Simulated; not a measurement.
# C2H6, r2SCAN: a self-consistent calculation at fixed positions

Program: an electronic-structure code (development build), plane waves with its own PAW datasets. The system is an isolated atom, molecule or cluster in a periodic box.

## Input

Lengths are in Å, energies in eV and positions fractional. Keys for the starting density, mixing and convergence are left out.

```yaml
crystal:
  lattice:
    - [9.855194, 0.0, 0.0]
    - [0.0, 8.723003, 0.0]
    - [0.0, 0.0, 9.972762]
  atoms:
    - { symbol: C, position: [0.560708188, 0.527322262, 0.458967668] }
    - { symbol: C, position: [0.433710259, 0.525164248, 0.549663864] }
    - { symbol: H, position: [0.522251219, 0.56843293, 0.355477358] }
    - { symbol: H, position: [0.594392285, 0.406407194, 0.44124038] }
    - { symbol: H, position: [0.640281981, 0.593592806, 0.48617806] }
    - { symbol: H, position: [0.476096377, 0.57086173, 0.644522642] }
    - { symbol: H, position: [0.4155949, 0.408391361, 0.574128878] }
    - { symbol: H, position: [0.359718019, 0.584062559, 0.516230356] }
kpoints:
  mp_grid: { grid: [1, 1, 1], shift: [0.0, 0.0, 0.0] }
magnetization:
  spin_polarized: false
scf:
  occupations: { method: fermi_dirac }
  lower_state_search: "off"
hamiltonian:
  pseudopotentials: { kind: paw }
  xc: r2scan
basis:
  ecutwfc: 500
```

## Result

- Free energy: -599.7433 eV per cell, -74.9679 eV per atom (its zero depends on the PAW datasets)
- Energy extrapolated to zero smearing: -599.7433 eV per cell
- Valence electrons: 14
- k-points at the start of the run: 1
- Spin: not polarised

Electrons near each atom are the smooth valence density's integral over a sphere (radii in Å: C 1.06, H 0.66). The spheres may overlap, only waves up to 11 Å⁻¹ are summed, and the values aren't ionic charges.

| Atom | Electrons |
|---|---|
| C 1 | 4.60 |
| C 2 | 4.79 |
| H 3 | 0.81 |
| H 4 | 0.85 |
| H 5 | 0.99 |
| H 6 | 0.86 |
| H 7 | 0.92 |
| H 8 | 1.07 |

Long-wave Fourier components of the smooth valence density, as its integral over the cell times exp(-iG·r), in electrons:

| h k l | d, Å | Re | Im |
|---|---|---|---|
| 0 0 1 | 9.973 | -12.2 | 0.29 |
| 1 0 0 | 9.855 | -11.8 | -0.08 |
| 0 1 0 | 8.723 | -12.4 | 1.99 |
| 1 0 1 | 7.010 | 11.7 | -0.21 |
| 1 0 -1 | 7.010 | 8.57 | 0.27 |
| 0 1 1 | 6.566 | 10.8 | -1.91 |
| 0 1 -1 | 6.566 | 10.8 | -1.39 |
| 1 1 0 | 6.532 | 10.4 | -1.52 |
| 1 -1 0 | 6.532 | 10.4 | 1.74 |
| 1 1 1 | 5.464 | -10.4 | 1.56 |
| 1 1 -1 | 5.464 | -7.64 | 0.93 |
| 1 -1 1 | 5.464 | -10.4 | -1.25 |
| 1 -1 -1 | 5.464 | -7.65 | -1.50 |
| 0 0 2 | 4.986 | 7.95 | -0.44 |

This state isn't known to be the ground state.
